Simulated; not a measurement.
# K2Li2Se2, PBE: a self-consistent calculation at fixed positions

Program: an electronic-structure code (development build), plane waves with its own PAW datasets. The cell is a known structure type with other elements put in, at an estimated volume. It was generated, and needn't be a real material.

## Input

Lengths are in Å, energies in eV and positions fractional. Keys for the starting density, mixing and convergence are left out.

```yaml
crystal:
  lattice:
    - [2.73722, 4.741, 0.0]
    - [-2.73722, 4.741, 0.0]
    - [0.0, 0.0, 8.990754]
  atoms:
    - { symbol: K, position: [0.0, 0.0, 0.0] }
    - { symbol: K, position: [0.0, 0.0, 0.5] }
    - { symbol: Li, position: [0.6667, 0.6666, 0.25] }
    - { symbol: Li, position: [0.3334, 0.3333, 0.75] }
    - { symbol: Se, position: [0.3333, 0.3334, 0.25] }
    - { symbol: Se, position: [0.6666, 0.6667, 0.75] }
kpoints:
  mp_grid: { grid: [4, 4, 2], shift: [0.0, 0.0, 0.5] }
magnetization:
  spin_polarized: false
scf:
  occupations: { method: fermi_dirac }
  lower_state_search: "off"
hamiltonian:
  pseudopotentials: { kind: paw }
  xc: pbe
basis:
  ecutwfc: 420
```

## Result

- Free energy: -14428.0342 eV per cell, -2404.6724 eV per atom (its zero depends on the PAW datasets)
- Energy extrapolated to zero smearing: -14428.0341 eV per cell
- Valence electrons: 56
- k-points at the start of the run: 7
- Spin: not polarised

Electrons near each atom are the smooth valence density's integral over a sphere (radii in Å: K 1.40, Li 1.40, Se 1.40). The spheres may overlap, only waves up to 11 Å⁻¹ are summed, and the values aren't ionic charges.

| Atom | Electrons |
|---|---|
| K 1 | 7.78 |
| K 2 | 7.78 |
| Li 3 | 2.25 |
| Li 4 | 2.25 |
| Se 5 | 14.85 |
| Se 6 | 14.85 |

Long-wave Fourier components of the smooth valence density, as the integral over the cell of the density times exp(-iG·r), in electrons:

| h k l | d, Å | Re | Im |
|---|---|---|---|
| 0 1 0 | 4.741 | -2.43 | 0.00 |
| 1 0 0 | 4.741 | -2.43 | 0.00 |
| 1 1 0 | 4.741 | -2.42 | 0.00 |
| 0 0 2 | 4.495 | -18.0 | 0.00 |
| 0 1 1 | 4.194 | -19.2 | 0.01 |
| 0 1 -1 | 4.194 | 19.2 | -0.01 |
| 1 0 1 | 4.194 | -19.2 | -0.01 |
| 1 0 -1 | 4.194 | 19.2 | 0.01 |
| 1 1 1 | 4.194 | 19.2 | 0.00 |
| 1 1 -1 | 4.194 | -19.2 | 0.00 |
| 0 1 2 | 3.262 | 24.1 | 0.00 |
| 0 1 -2 | 3.262 | 24.1 | 0.00 |
| 1 0 2 | 3.262 | 24.1 | 0.00 |
| 1 0 -2 | 3.262 | 24.1 | 0.00 |

This state isn't known to be the ground state.
